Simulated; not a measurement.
# Te2Ag2, a composed functional: a self-consistent calculation at fixed positions

Program: an electronic-structure code (development build), plane waves with its own PAW datasets. The cell is a known structure type with other elements put in, then strained and with its atoms displaced. It was generated, and needn't be a real material.

## Input

Lengths are in Å, energies in eV and positions fractional. Keys for the starting density, mixing and convergence are left out.

```yaml
crystal:
  lattice:
    - [3.112624, -0.073594, 0.044686]
    - [-0.095531, 4.190952, 0.09411]
    - [0.098466, 0.159755, 7.140334]
  atoms:
    - { symbol: Te, position: [0.452534, 0.500602, 0.782048] }
    - { symbol: Ag, position: [0.490749, 0.972476, 0.54099] }
    - { symbol: Ag, position: [0.961734, 0.515986, 0.465231] }
    - { symbol: Te, position: [0.0389, 0.009813, 0.228112] }
kpoints:
  mp_grid: { grid: [4, 3, 2], shift: [0, 0, 0] }
magnetization:
  spin_polarized: false
scf:
  occupations: { method: fermi_dirac }
hamiltonian:
  pseudopotentials: { kind: paw }
  xc:
    exchange: pbe
    correlation: pbe
    exx: { coeff: 0.255, omega: 0.308 }
basis:
  ecutwfc: 420
```

## Result

The hybrid ran on the mesh above. Its free energy and density were then corrected to a 6×4×3 mesh, by adding the change that a PBE run showed between the two meshes.

- Free energy: -29155.4255 eV per cell, -7288.8564 eV per atom (its zero depends on the PAW datasets)
- Valence electrons: 70
- k-points at the start of the run: 14
- Spin: not polarised

Electrons near each atom are the smooth valence density's integral over a sphere (radii in Å: Te 1.40, Ag 1.40). The spheres may overlap, only waves up to 11 Å⁻¹ are summed, and the values aren't ionic charges.

| Atom | Electrons |
|---|---|
| Te 1 | 14.16 |
| Ag 2 | 18.51 |
| Ag 3 | 18.48 |
| Te 4 | 14.17 |

Long-wave Fourier components of the smooth valence density, as the integral over the cell of the density times exp(-iG·r), in electrons:

| h k l | d, Å | Re | Im |
|---|---|---|---|
| 0 0 1 | 7.133 | -29.2 | 0.51 |
| 0 1 0 | 4.184 | -0.17 | 3.47 |
| 0 1 1 | 3.683 | -1.44 | -18.7 |
| 0 0 2 | 3.566 | 4.87 | 0.31 |
| 0 1 -1 | 3.539 | 0.59 | 10.6 |
| 1 0 0 | 3.109 | -0.21 | -2.83 |
| 1 0 1 | 2.882 | 0.94 | -25.8 |
| 1 0 -1 | 2.820 | -1.54 | 19.5 |
| 0 1 2 | 2.778 | -0.53 | -13.2 |
| 0 1 -2 | 2.655 | -1.19 | 19.1 |
| 1 -1 0 | 2.554 | -5.86 | -1.50 |
| 1 1 0 | 2.441 | -6.20 | -4.00 |
| 1 -1 -1 | 2.407 | 26.7 | 3.31 |
| 1 -1 1 | 2.402 | 17.4 | 1.71 |

This state isn't known to be the ground state.
